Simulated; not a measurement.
# O8InW2Au, a composed functional: a self-consistent calculation at fixed positions

Program: an electronic-structure code (development build), plane waves with its own PAW datasets. The cell is a known structure type with other elements put in, at an estimated volume. It was generated, and needn't be a real material.

## Input

Lengths are in Å, energies in eV and positions fractional. Keys for the starting density, mixing and convergence are left out.

```yaml
crystal:
  lattice:
    - [5.55116, 0.0, 0.0]
    - [-2.77558, 4.807447, 0.0]
    - [0.0, 0.0, 7.222211]
  atoms:
    - { symbol: O, position: [0.3333, 0.6667, 0.5] }
    - { symbol: O, position: [0.6667, 0.3333, 0.5] }
    - { symbol: In, position: [0.0, 0.0, 0.0] }
    - { symbol: W, position: [0.3333, 0.6667, 0.244] }
    - { symbol: W, position: [0.6667, 0.3333, 0.756] }
    - { symbol: O, position: [0.16, 0.84, 0.19] }
    - { symbol: O, position: [0.16, 0.32, 0.19] }
    - { symbol: O, position: [0.68, 0.84, 0.19] }
    - { symbol: O, position: [0.84, 0.16, 0.81] }
    - { symbol: O, position: [0.32, 0.16, 0.81] }
    - { symbol: O, position: [0.84, 0.68, 0.81] }
    - { symbol: Au, position: [0.0, 0.0, 0.5] }
kpoints:
  mp_grid: { grid: [4, 4, 3], shift: [0.0, 0.0, 0.0] }
magnetization:
  spin_polarized: false
scf:
  occupations: { method: tetrahedron }
  lower_state_search: "off"
hamiltonian:
  pseudopotentials: { kind: paw }
  xc: { exchange: { pbe: 0.68, b88: 0.32 }, correlation: lda }
basis:
  ecutwfc: 420
```

## Result

- Free energy: -44484.3892 eV per cell, -3707.0324 eV per atom (its zero depends on the PAW datasets)
- Valence electrons: 108
- k-points at the start of the run: 17
- Spin: not polarised

Electrons near each atom are the smooth valence density's integral over a sphere (radii in Å: O 0.95, In 1.40, W 1.40, Au 1.40). The spheres may overlap, only waves up to 11 Å⁻¹ are summed, and the values aren't ionic charges.

| Atom | Electrons |
|---|---|
| O 1 | 5.63 |
| O 2 | 5.63 |
| In 3 | 11.94 |
| W 4 | 14.54 |
| W 5 | 14.54 |
| O 6 | 5.93 |
| O 7 | 5.93 |
| O 8 | 5.93 |
| O 9 | 5.93 |
| O 10 | 5.93 |
| O 11 | 5.93 |
| Au 12 | 17.44 |

Long-wave Fourier components of the smooth valence density, as its integral over the cell times exp(-iG·r), in electrons:

| h k l | d, Å | Re | Im |
|---|---|---|---|
| 0 0 1 | 7.222 | -4.02 | 0.00 |
| 0 1 0 | 4.807 | 16.8 | 0.00 |
| 1 0 0 | 4.807 | 16.8 | 0.00 |
| 1 -1 0 | 4.807 | 16.7 | 0.00 |
| 0 1 1 | 4.002 | 25.6 | 0.00 |
| 0 1 -1 | 4.002 | -21.2 | 0.00 |
| 1 0 1 | 4.002 | -21.2 | 0.00 |
| 1 0 -1 | 4.002 | 25.6 | 0.00 |
| 1 -1 1 | 4.002 | 25.6 | 0.00 |
| 1 -1 -1 | 4.002 | -21.2 | 0.00 |
| 0 0 2 | 3.611 | -6.70 | 0.00 |
| 0 1 2 | 2.887 | 22.8 | 0.00 |
| 0 1 -2 | 2.887 | 11.4 | 0.00 |
| 1 0 2 | 2.887 | 11.4 | 0.00 |

This state isn't known to be the ground state.
